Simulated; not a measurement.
# Se6P2Ag2, PBE: a self-consistent calculation at fixed positions

Program: an electronic-structure code (development build), plane waves with its own PAW datasets. The cell is a known structure type with other elements put in, then strained and with its atoms displaced. It was generated, and needn't be a real material.

## Input

Lengths are in Å, energies in eV and positions fractional. Keys for the starting density, mixing and convergence are left out.

```yaml
crystal:
  lattice:
    - [5.904941, 3.775762, -0.024281]
    - [5.818445, -3.637206, -0.072598]
    - [1.644969, -3.724275, -5.826302]
  atoms:
    - { symbol: Se, position: [0.154579, 0.163711, 0.045829] }
    - { symbol: Se, position: [0.837016, 0.85169, 0.950725] }
    - { symbol: P, position: [0.355607, 0.929044, 0.40721] }
    - { symbol: P, position: [0.66224, 0.047221, 0.597023] }
    - { symbol: Se, position: [0.290964, 0.217676, 0.488344] }
    - { symbol: Se, position: [0.71376, 0.746716, 0.513462] }
    - { symbol: Se, position: [0.291708, 0.647632, 0.636465] }
    - { symbol: Se, position: [0.714464, 0.341638, 0.356487] }
    - { symbol: Ag, position: [0.267711, 0.734761, 0.99371] }
    - { symbol: Ag, position: [0.725817, 0.282081, 0.000444] }
kpoints:
  mp_grid: { grid: [3, 4, 3], shift: [0.5, 0.5, 0.5] }
magnetization:
  spin_polarized: false
scf:
  occupations: { method: fermi_dirac }
  lower_state_search: "off"
hamiltonian:
  pseudopotentials: { kind: paw }
  xc: pbe
basis:
  ecutwfc: 420
```

## Result

- Free energy: -49506.7321 eV per cell, -4950.6732 eV per atom (its zero depends on the PAW datasets)
- Energy extrapolated to zero smearing: -49506.7306 eV per cell
- Valence electrons: 144
- k-points at the start of the run: 18
- Spin: not polarised

Electrons near each atom are the smooth valence density's integral over a sphere (radii in Å: Se 1.40, P 1.39, Ag 1.40). The spheres may overlap, only waves up to 11 Å⁻¹ are summed, and the values aren't ionic charges.

| Atom | Electrons |
|---|---|
| Se 1 | 15.11 |
| Se 2 | 15.15 |
| P 3 | 5.45 |
| P 4 | 5.23 |
| Se 5 | 15.22 |
| Se 6 | 15.22 |
| Se 7 | 15.15 |
| Se 8 | 15.11 |
| Ag 9 | 17.86 |
| Ag 10 | 17.89 |

Long-wave Fourier components of the smooth valence density, as its integral over the cell times exp(-iG·r), in electrons:

| h k l | d, Å | Re | Im |
|---|---|---|---|
| 1 0 0 | 5.887 | -6.90 | 0.75 |
| 0 1 1 | 5.822 | -14.1 | -1.31 |
| 0 0 1 | 5.788 | 8.42 | 0.76 |
| 1 1 0 | 5.613 | 19.3 | -3.19 |
| 1 0 -1 | 5.192 | 14.9 | 0.67 |
| 0 1 0 | 5.066 | 3.54 | -0.28 |
| 1 1 1 | 4.773 | 15.2 | 1.33 |
| 1 -1 -1 | 3.705 | 2.95 | 0.28 |
| 1 1 -1 | 3.551 | 44.1 | 1.16 |
| 0 1 2 | 3.541 | 22.1 | 2.42 |
| 1 0 1 | 3.528 | 28.8 | 0.07 |
| 2 1 0 | 3.487 | -17.4 | 0.77 |
| 1 2 1 | 3.422 | -28.5 | 1.73 |
| 1 -1 -2 | 3.140 | -3.43 | -0.56 |

This state isn't known to be the ground state.
